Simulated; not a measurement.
# Br2O2Tm2, r2SCAN: a self-consistent calculation at fixed positions

Program: an electronic-structure code (development build), plane waves with its own PAW datasets. The cell is a known structure type with other elements put in, at an estimated volume. It was generated, and needn't be a real material.

## Input

Lengths are in Å, energies in eV and positions fractional. Keys for the starting density, mixing and convergence are left out.

```yaml
crystal:
  lattice:
    - [3.88940549, 0.0, 0.0]
    - [0.0, 3.88940549, 0.0]
    - [0.0, 0.0, 7.7926139]
  atoms:
    - { symbol: Br, position: [0.5, 0.0, 0.655] }
    - { symbol: Br, position: [0.0, 0.5, 0.345] }
    - { symbol: O, position: [0.0, 0.0, 0.0] }
    - { symbol: O, position: [0.5, 0.5, 0.0] }
    - { symbol: Tm, position: [0.5, 0.0, 0.1464] }
    - { symbol: Tm, position: [0.0, 0.5, 0.8536] }
kpoints:
  mp_grid: { grid: [5, 5, 3], shift: [0.0, 0.0, 0.5] }
magnetization:
  spin_polarized: false
scf:
  occupations: { method: gaussian, width: 0.1906 }
  lower_state_search: standard
hamiltonian:
  pseudopotentials: { kind: paw }
  xc: r2scan
basis:
  ecutwfc: 500
```

## Result

- Free energy: -32577.9247 eV per cell, -5429.6541 eV per atom (its zero depends on the PAW datasets)
- Energy extrapolated to zero smearing: -32577.7015 eV per cell
- Valence electrons: 72
- k-points at the start of the run: 38 (the crystal's symmetry wasn't imposed)
- Spin: not polarised

Electrons near each atom are the smooth valence density's integral over a sphere (radii in Å: Br 1.40, O 0.95, Tm 1.40). The spheres may overlap, only waves up to 11 Å⁻¹ are summed, and the values aren't ionic charges.

| Atom | Electrons |
|---|---|
| Br 1 | 6.15 |
| Br 2 | 6.15 |
| O 3 | 5.73 |
| O 4 | 5.73 |
| Tm 5 | 20.87 |
| Tm 6 | 20.87 |

Long-wave Fourier components of the smooth valence density, as its integral over the cell times exp(-iG·r), in electrons:

| h k l | d, Å | Re | Im |
|---|---|---|---|
| 0 0 1 | 7.793 | 30.5 | 0.00 |
| 0 0 2 | 3.896 | -2.08 | 0.00 |
| 0 1 1 | 3.480 | 0.00 | -20.8 |
| 0 1 -1 | 3.480 | 0.00 | 20.8 |
| 1 0 1 | 3.480 | 0.00 | 20.8 |
| 1 0 -1 | 3.480 | 0.00 | -20.8 |
| 0 1 2 | 2.753 | 0.00 | -33.3 |
| 0 1 -2 | 2.753 | 0.00 | 33.3 |
| 1 0 2 | 2.753 | 0.00 | 33.3 |
| 1 0 -2 | 2.753 | 0.00 | -33.3 |
| 1 1 0 | 2.750 | -25.9 | 0.00 |
| 1 -1 0 | 2.750 | -25.9 | 0.00 |
| 0 0 3 | 2.598 | -14.5 | 0.00 |
| 1 1 1 | 2.593 | -6.83 | 0.00 |

This state isn't known to be the ground state.
